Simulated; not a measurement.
# Br6K2Ir, PBE: a self-consistent calculation at fixed positions

Program: an electronic-structure code (development build), plane waves with its own PAW datasets. The cell is a known structure type with other elements put in, then strained and with its atoms displaced. It was generated, and needn't be a real material.

## Input

Lengths are in Å, energies in eV and positions fractional. Keys for the starting density, mixing and convergence are left out.

```yaml
crystal:
  lattice:
    - [6.956633, -0.028897, 0.121394]
    - [-3.503342, 6.071546, -0.08438]
    - [0.097525, -0.02197, 5.565251]
  atoms:
    - { symbol: Br, position: [0.16499, 0.840115, 0.219264] }
    - { symbol: Br, position: [0.13466, 0.346792, 0.234301] }
    - { symbol: Br, position: [0.683646, 0.841057, 0.223854] }
    - { symbol: Br, position: [0.820546, 0.167374, 0.759394] }
    - { symbol: Br, position: [0.368681, 0.184822, 0.787996] }
    - { symbol: Br, position: [0.800226, 0.644066, 0.740717] }
    - { symbol: K, position: [0.330819, 0.6761, 0.725929] }
    - { symbol: K, position: [0.709183, 0.36722, 0.279315] }
    - { symbol: Ir, position: [0.01454, 0.992241, 0.029968] }
kpoints:
  mp_grid: { grid: [3, 3, 3], shift: [0.5, 0.0, 0.0] }
magnetization:
  spin_polarized: false
scf:
  occupations: { method: fermi_dirac }
  lower_state_search: "off"
hamiltonian:
  pseudopotentials: { kind: paw }
  xc: pbe
basis:
  ecutwfc: 420
```

## Result

- Free energy: -31715.4641 eV per cell, -3523.9405 eV per atom (its zero depends on the PAW datasets)
- Energy extrapolated to zero smearing: -31715.3691 eV per cell
- Valence electrons: 77
- k-points at the start of the run: 14
- Spin: not polarised

Electrons near each atom are the smooth valence density's integral over a sphere (radii in Å: Br 1.40, K 1.40, Ir 1.40). The spheres may overlap, only waves up to 11 Å⁻¹ are summed, and the values aren't ionic charges.

| Atom | Electrons |
|---|---|
| Br 1 | 6.49 |
| Br 2 | 6.15 |
| Br 3 | 6.34 |
| Br 4 | 6.08 |
| Br 5 | 6.14 |
| Br 6 | 6.08 |
| K 7 | 7.82 |
| K 8 | 7.85 |
| Ir 9 | 16.32 |

Long-wave Fourier components of the smooth valence density, as its integral over the cell times exp(-iG·r), in electrons:

| h k l | d, Å | Re | Im |
|---|---|---|---|
| 0 1 0 | 6.057 | 10.7 | 0.98 |
| 1 -1 0 | 6.052 | 10.3 | -2.15 |
| 1 0 0 | 6.010 | 13.7 | 1.85 |
| 0 0 1 | 5.563 | 15.3 | -2.45 |
| 1 -1 1 | 4.167 | 10.8 | -4.10 |
| 1 0 1 | 4.137 | 15.9 | -9.36 |
| 0 1 -1 | 4.113 | 16.7 | 2.10 |
| 0 1 1 | 4.081 | 12.3 | -1.69 |
| 1 0 -1 | 4.029 | 9.08 | 4.11 |
| 1 -1 -1 | 4.027 | 16.0 | 0.50 |
| 1 -2 0 | 3.504 | 15.1 | -2.26 |
| 1 1 0 | 3.480 | 14.9 | -3.12 |
| 2 -1 0 | 3.477 | 14.2 | -0.35 |
| 0 2 0 | 3.028 | -1.13 | 2.54 |

This state isn't known to be the ground state.
